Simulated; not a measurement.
# P2Pd2Yb, PBE: a self-consistent calculation at fixed positions

Program: an electronic-structure code (development build), plane waves with its own PAW datasets. The cell is a known structure type with other elements put in, then strained and with its atoms displaced. It was generated, and needn't be a real material.

## Input

Lengths are in Å, energies in eV and positions fractional. Keys for the starting density, mixing and convergence are left out.

```yaml
crystal:
  lattice:
    - [-0.00493, 3.730373, 0.028028]
    - [3.733636, -0.00493, -0.085527]
    - [1.967179, 1.829025, -4.687855]
  atoms:
    - { symbol: P, position: [0.365392, 0.374909, 0.263427] }
    - { symbol: P, position: [0.618905, 0.596169, 0.756877] }
    - { symbol: Pd, position: [0.762859, 0.243253, 0.500574] }
    - { symbol: Pd, position: [0.237189, 0.749843, 0.502958] }
    - { symbol: Yb, position: [0.994085, 0.998868, 0.007504] }
kpoints:
  mp_grid: { grid: [5, 5, 4], shift: [0.5, 0.0, 0.0] }
magnetization:
  spin_polarized: false
scf:
  occupations: { method: fermi_dirac }
  lower_state_search: "off"
hamiltonian:
  pseudopotentials: { kind: paw }
  xc: pbe
basis:
  ecutwfc: 420
```

## Result

- Free energy: -29252.4267 eV per cell, -5850.4853 eV per atom (its zero depends on the PAW datasets)
- Energy extrapolated to zero smearing: -29252.3820 eV per cell
- Valence electrons: 70
- k-points at the start of the run: 51
- Spin: not polarised

Electrons near each atom are the smooth valence density's integral over a sphere (radii in Å: P 1.39, Pd 1.40, Yb 1.40). The spheres may overlap, only waves up to 11 Å⁻¹ are summed, and the values aren't ionic charges.

| Atom | Electrons |
|---|---|
| P 1 | 6.05 |
| P 2 | 5.82 |
| Pd 3 | 18.49 |
| Pd 4 | 18.49 |
| Yb 5 | 22.39 |

Long-wave Fourier components of the smooth valence density, as its integral over the cell times exp(-iG·r), in electrons:

| h k l | d, Å | Re | Im |
|---|---|---|---|
| 0 0 1 | 4.655 | -9.66 | -0.62 |
| 0 1 1 | 3.518 | 14.2 | -0.82 |
| 1 0 0 | 3.480 | 16.6 | 0.50 |
| 1 0 1 | 3.445 | 12.6 | -0.11 |
| 0 1 0 | 3.411 | 14.7 | -0.19 |
| 1 -1 0 | 2.641 | -3.08 | 0.80 |
| 1 1 1 | 2.635 | -3.15 | -0.05 |
| 0 1 2 | 2.440 | 16.5 | -1.31 |
| 1 0 -1 | 2.403 | 13.8 | 1.33 |
| 1 0 2 | 2.369 | 16.4 | -0.93 |
| 1 -1 -1 | 2.340 | 31.7 | 0.86 |
| 0 1 -1 | 2.335 | 14.5 | 0.91 |
| 0 0 2 | 2.328 | 30.0 | -1.45 |
| 1 1 2 | 2.314 | 31.4 | -0.70 |

This state isn't known to be the ground state.
